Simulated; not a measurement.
# O6B2Sc2, a composed functional: a self-consistent calculation at fixed positions

Program: an electronic-structure code (development build), plane waves with its own PAW datasets. The cell is strained, with displaced atoms. It was generated, and needn't be a real material.

## Input

Lengths are in Å, energies in eV and positions fractional. Keys for the starting density, mixing and convergence are left out.

```yaml
crystal:
  lattice:
    - [4.684837, 0.040018, 0.012103]
    - [-2.307762, 4.03467, -0.012778]
    - [-2.317898, 1.323229, 4.961808]
  atoms:
    - { symbol: O, position: [0.968927, 0.777621, 0.748172] }
    - { symbol: O, position: [0.264387, 0.505057, 0.7297] }
    - { symbol: O, position: [0.540886, 0.004409, 0.76258] }
    - { symbol: O, position: [0.051838, 0.249071, 0.240742] }
    - { symbol: O, position: [0.74425, 0.543256, 0.234084] }
    - { symbol: O, position: [0.471162, 0.944562, 0.275685] }
    - { symbol: B, position: [0.249438, 0.766427, 0.725873] }
    - { symbol: B, position: [0.767896, 0.254509, 0.266102] }
    - { symbol: Sc, position: [0.97068, 0.957987, 0.999941] }
    - { symbol: Sc, position: [0.490032, 0.498823, 0.485191] }
kpoints:
  mp_grid: { grid: [5, 5, 4], shift: [0.0, 0.5, 0.5] }
magnetization:
  spin_polarized: false
scf:
  occupations: { method: fermi_dirac, width: 0.0565 }
  lower_state_search: "off"
hamiltonian:
  pseudopotentials: { kind: paw }
  xc: { exchange: rpw86, correlation: lyp }
basis:
  ecutwfc: 420
```

## Result

- Free energy: -8088.0765 eV per cell, -808.8076 eV per atom (its zero depends on the PAW datasets)
- Energy extrapolated to zero smearing: -8088.0765 eV per cell
- Valence electrons: 64
- k-points at the start of the run: 50
- Spin: not polarised

Electrons near each atom are the smooth valence density's integral over a sphere (radii in Å: O 0.95, B 1.15, Sc 1.40). The spheres may overlap, only waves up to 11 Å⁻¹ are summed, and the values aren't ionic charges.

| Atom | Electrons |
|---|---|
| O 1 | 5.97 |
| O 2 | 6.07 |
| O 3 | 6.08 |
| O 4 | 5.94 |
| O 5 | 6.04 |
| O 6 | 5.92 |
| B 7 | 6.46 |
| B 8 | 5.17 |
| Sc 9 | 10.39 |
| Sc 10 | 10.14 |

Long-wave Fourier components of the smooth valence density, as the integral over the cell of the density times exp(-iG·r), in electrons:

| h k l | d, Å | Re | Im |
|---|---|---|---|
| 0 0 1 | 4.970 | -0.78 | -0.65 |
| 1 0 0 | 3.944 | -0.72 | 0.60 |
| 0 1 0 | 3.916 | 0.69 | 5.06 |
| 1 -1 -1 | 3.881 | 1.34 | -0.10 |
| 1 0 -1 | 3.579 | 6.73 | 2.68 |
| 0 1 1 | 3.557 | 3.93 | 3.16 |
| 1 -1 0 | 3.552 | 6.72 | 2.12 |
| 1 0 1 | 2.758 | 18.6 | 2.97 |
| 0 1 -1 | 2.749 | 19.2 | -0.49 |
| 1 -1 -2 | 2.727 | 16.9 | -0.59 |
| 0 0 2 | 2.485 | -14.6 | 0.44 |
| 1 0 -2 | 2.406 | 0.88 | 3.86 |
| 1 -1 1 | 2.404 | 0.29 | -2.70 |
| 0 1 2 | 2.398 | -0.83 | 1.56 |

This state isn't known to be the ground state.
